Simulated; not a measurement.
# Si4Ta4Lu4, PBE: a self-consistent calculation at fixed positions

Program: an electronic-structure code (development build), plane waves with its own PAW datasets. The cell is a known structure type with other elements put in, then strained and with its atoms displaced. It was generated, and needn't be a real material.

## Input

Lengths are in Å, energies in eV and positions fractional. Keys for the starting density, mixing and convergence are left out.

```yaml
crystal:
  lattice:
    - [6.926403, -0.004377, -0.068686]
    - [-0.002597, 4.098122, -0.068562]
    - [-0.07823, -0.131583, 7.928506]
  atoms:
    - { symbol: Si, position: [0.732903, 0.255106, 0.386074] }
    - { symbol: Si, position: [0.775355, 0.753261, 0.870477] }
    - { symbol: Si, position: [0.235615, 0.234795, 0.127977] }
    - { symbol: Si, position: [0.266092, 0.753375, 0.633982] }
    - { symbol: Ta, position: [0.982651, 0.257862, 0.665872] }
    - { symbol: Ta, position: [0.518234, 0.745011, 0.177595] }
    - { symbol: Ta, position: [0.496864, 0.239769, 0.823258] }
    - { symbol: Ta, position: [0.020639, 0.753362, 0.327792] }
    - { symbol: Lu, position: [0.357697, 0.243067, 0.440561] }
    - { symbol: Lu, position: [0.15156, 0.746417, 0.936889] }
    - { symbol: Lu, position: [0.851636, 0.267086, 0.061255] }
    - { symbol: Lu, position: [0.649218, 0.758239, 0.563841] }
kpoints:
  mp_grid: { grid: [3, 5, 3], shift: [0.0, 0.5, 0.0] }
magnetization:
  spin_polarized: false
scf:
  occupations: { method: fermi_dirac }
  lower_state_search: "off"
hamiltonian:
  pseudopotentials: { kind: paw }
  xc: pbe
basis:
  ecutwfc: 420
```

## Result

- Free energy: -101200.9218 eV per cell, -8433.4102 eV per atom (its zero depends on the PAW datasets)
- Energy extrapolated to zero smearing: -101200.7494 eV per cell
- Valence electrons: 168
- k-points at the start of the run: 23
- Spin: not polarised

Electrons near each atom are the smooth valence density's integral over a sphere (radii in Å: Si 1.40, Ta 1.40, Lu 1.40). The spheres may overlap, only waves up to 11 Å⁻¹ are summed, and the values aren't ionic charges.

| Atom | Electrons |
|---|---|
| Si 1 | 3.70 |
| Si 2 | 3.72 |
| Si 3 | 3.66 |
| Si 4 | 3.68 |
| Ta 5 | 10.97 |
| Ta 6 | 10.94 |
| Ta 7 | 10.97 |
| Ta 8 | 10.93 |
| Lu 9 | 23.34 |
| Lu 10 | 23.35 |
| Lu 11 | 23.31 |
| Lu 12 | 23.40 |

Long-wave Fourier components of the smooth valence density, as its integral over the cell times exp(-iG·r), in electrons:

| h k l | d, Å | Re | Im |
|---|---|---|---|
| 0 0 1 | 7.924 | -1.25 | 0.93 |
| 1 0 0 | 6.925 | -0.93 | 1.15 |
| 1 0 -1 | 5.266 | 30.9 | -0.18 |
| 1 0 1 | 5.164 | 29.5 | -0.44 |
| 0 1 0 | 4.096 | -0.41 | 0.15 |
| 0 0 2 | 3.962 | 37.0 | -0.75 |
| 0 1 -1 | 3.689 | 2.03 | -0.23 |
| 0 1 1 | 3.590 | -9.26 | 1.46 |
| 1 -1 0 | 3.529 | -4.37 | -2.02 |
| 1 1 0 | 3.523 | -1.64 | -0.90 |
| 1 0 -2 | 3.469 | -37.4 | 0.32 |
| 2 0 0 | 3.463 | 2.69 | -0.92 |
| 1 0 2 | 3.410 | 38.5 | -0.41 |
| 1 1 -1 | 3.267 | 49.6 | -1.41 |

This state isn't known to be the ground state.
